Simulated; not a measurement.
# Gd2Mn2Si2, PBE: a self-consistent calculation at fixed positions

Program: an electronic-structure code (development build), plane waves with its own PAW datasets. The cell is strained, with displaced atoms. It was generated, and needn't be a real material.

## Input

Lengths are in Å, energies in eV and positions fractional. Keys for the starting density, mixing and convergence are left out.

```yaml
crystal:
  lattice:
    - [4.005919, 0.002583, 0.006882]
    - [0.002583, 4.001592, 0.001864]
    - [0.01227, 0.003323, 7.158925]
  atoms:
    - { symbol: Gd, position: [0.208646, 0.293532, 0.694231] }
    - { symbol: Gd, position: [0.752636, 0.769943, 0.352674] }
    - { symbol: Mn, position: [0.724777, 0.244621, 0.985524] }
    - { symbol: Mn, position: [0.249357, 0.76629, 0.996813] }
    - { symbol: Si, position: [0.307381, 0.204432, 0.224199] }
    - { symbol: Si, position: [0.745671, 0.710856, 0.770784] }
kpoints:
  mp_grid: { grid: [5, 5, 3], shift: [0.5, 0.0, 0.5] }
magnetization:
  spin_polarized: false
scf:
  occupations: { method: fermi_dirac }
  lower_state_search: "off"
hamiltonian:
  pseudopotentials: { kind: paw }
  xc: pbe
basis:
  ecutwfc: 420
```

## Result

- Free energy: -27720.7709 eV per cell, -4620.1285 eV per atom (its zero depends on the PAW datasets)
- Energy extrapolated to zero smearing: -27719.9076 eV per cell
- Valence electrons: 74
- k-points at the start of the run: 38
- Spin: not polarised

Electrons near each atom are the smooth valence density's integral over a sphere (radii in Å: Gd 1.40, Mn 1.40, Si 1.40). The spheres may overlap, only waves up to 11 Å⁻¹ are summed, and the values aren't ionic charges.

| Atom | Electrons |
|---|---|
| Gd 1 | 16.05 |
| Gd 2 | 15.91 |
| Mn 3 | 14.57 |
| Mn 4 | 14.52 |
| Si 5 | 3.48 |
| Si 6 | 3.62 |

Long-wave Fourier components of the smooth valence density, as its integral over the cell times exp(-iG·r), in electrons:

| h k l | d, Å | Re | Im |
|---|---|---|---|
| 0 0 1 | 7.159 | 13.7 | 3.85 |
| 1 0 0 | 4.006 | 0.87 | 0.41 |
| 0 1 0 | 4.002 | -0.17 | 0.33 |
| 0 0 2 | 3.579 | 6.79 | 6.26 |
| 1 0 1 | 3.501 | 13.4 | -0.31 |
| 0 1 1 | 3.494 | 19.7 | -8.30 |
| 0 1 -1 | 3.492 | -16.1 | 1.84 |
| 1 0 -1 | 3.491 | -19.4 | -6.54 |
| 1 1 0 | 2.833 | -1.88 | 2.27 |
| 1 -1 0 | 2.829 | 0.18 | 2.97 |
| 1 0 2 | 2.674 | -19.8 | 2.41 |
| 0 1 2 | 2.669 | -10.9 | 7.19 |
| 0 1 -2 | 2.667 | 16.7 | 1.67 |
| 1 0 -2 | 2.665 | 13.4 | 5.62 |

This state isn't known to be the ground state.
